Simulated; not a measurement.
# Bi2YIO4Br, PBE: a self-consistent calculation at fixed positions

Program: an electronic-structure code (development build), plane waves with its own PAW datasets. The cell is a crystal's, with a point defect. It was generated, and needn't be a real material.

## Input

Lengths are in Å, energies in eV and positions fractional. Keys for the starting density, mixing and convergence are left out.

```yaml
crystal:
  lattice:
    - [4.143605, 0.022176, 0.049843]
    - [0.022176, 4.146103, -0.030166]
    - [0.12215, -0.073928, 10.211842]
  atoms:
    - { symbol: Bi, position: [0.521842, 0.504283, 0.739981] }
    - { symbol: Bi, position: [0.500024, 0.484906, 0.272286] }
    - { symbol: "Y", position: [0.002631, 0.989779, 0.990538] }
    - { symbol: I, position: [0.985926, 0.995553, 0.50492] }
    - { symbol: O, position: [0.50805, 0.00053, 0.853826] }
    - { symbol: O, position: [0.97781, 0.513717, 0.865589] }
    - { symbol: O, position: [0.50581, 0.992523, 0.138285] }
    - { symbol: O, position: [0.019, 0.48478, 0.149414] }
    - { symbol: Br, position: [0.178702, 0.97417, 0.286589] }
kpoints:
  mp_grid: { grid: [4, 4, 2], shift: [0.0, 0.0, 0.5] }
magnetization:
  spin_polarized: false
scf:
  occupations: { method: gaussian, width: 0.0908 }
hamiltonian:
  pseudopotentials: { kind: paw }
  xc: pbe
total_charge: -2
basis:
  ecutwfc: 420
```

## Result

- Free energy: -41182.7901 eV per cell, -4575.8656 eV per atom (its zero depends on the PAW datasets)
- Energy extrapolated to zero smearing: -41182.7781 eV per cell
- Valence electrons: 91
- k-points at the start of the run: 16
- Spin: not polarised

Electrons near each atom are the smooth valence density's integral over a sphere (radii in Å: Bi 1.40, Y 1.40, I 1.40, O 0.95, Br 1.40). The spheres may overlap, only waves up to 11 Å⁻¹ are summed, and the values aren't ionic charges.

| Atom | Electrons |
|---|---|
| Bi 1 | 12.76 |
| Bi 2 | 13.06 |
| Y 3 | 8.80 |
| I 4 | 15.36 |
| O 5 | 5.62 |
| O 6 | 5.63 |
| O 7 | 5.69 |
| O 8 | 5.62 |
| Br 9 | 6.97 |

Long-wave Fourier components of the smooth valence density, as its integral over the cell times exp(-iG·r), in electrons:

| h k l | d, Å | Re | Im |
|---|---|---|---|
| 0 0 1 | 10.209 | 4.44 | -5.22 |
| 0 0 2 | 5.104 | -9.95 | 4.11 |
| 0 1 0 | 4.146 | 3.33 | 0.96 |
| 1 0 0 | 4.143 | 0.95 | -0.86 |
| 1 0 1 | 3.871 | -9.82 | -1.43 |
| 0 1 -1 | 3.861 | -3.28 | 2.89 |
| 0 1 1 | 3.821 | -5.47 | -2.43 |
| 1 0 -1 | 3.807 | 2.08 | 1.28 |
| 0 0 3 | 3.403 | -15.0 | 4.69 |
| 1 0 2 | 3.255 | 32.1 | 1.91 |
| 0 1 -2 | 3.241 | 30.6 | 0.89 |
| 0 1 2 | 3.195 | 29.1 | 0.68 |
| 1 0 -2 | 3.179 | 30.7 | 2.69 |
| 1 1 0 | 2.946 | 14.0 | -1.29 |

This state isn't known to be the ground state.
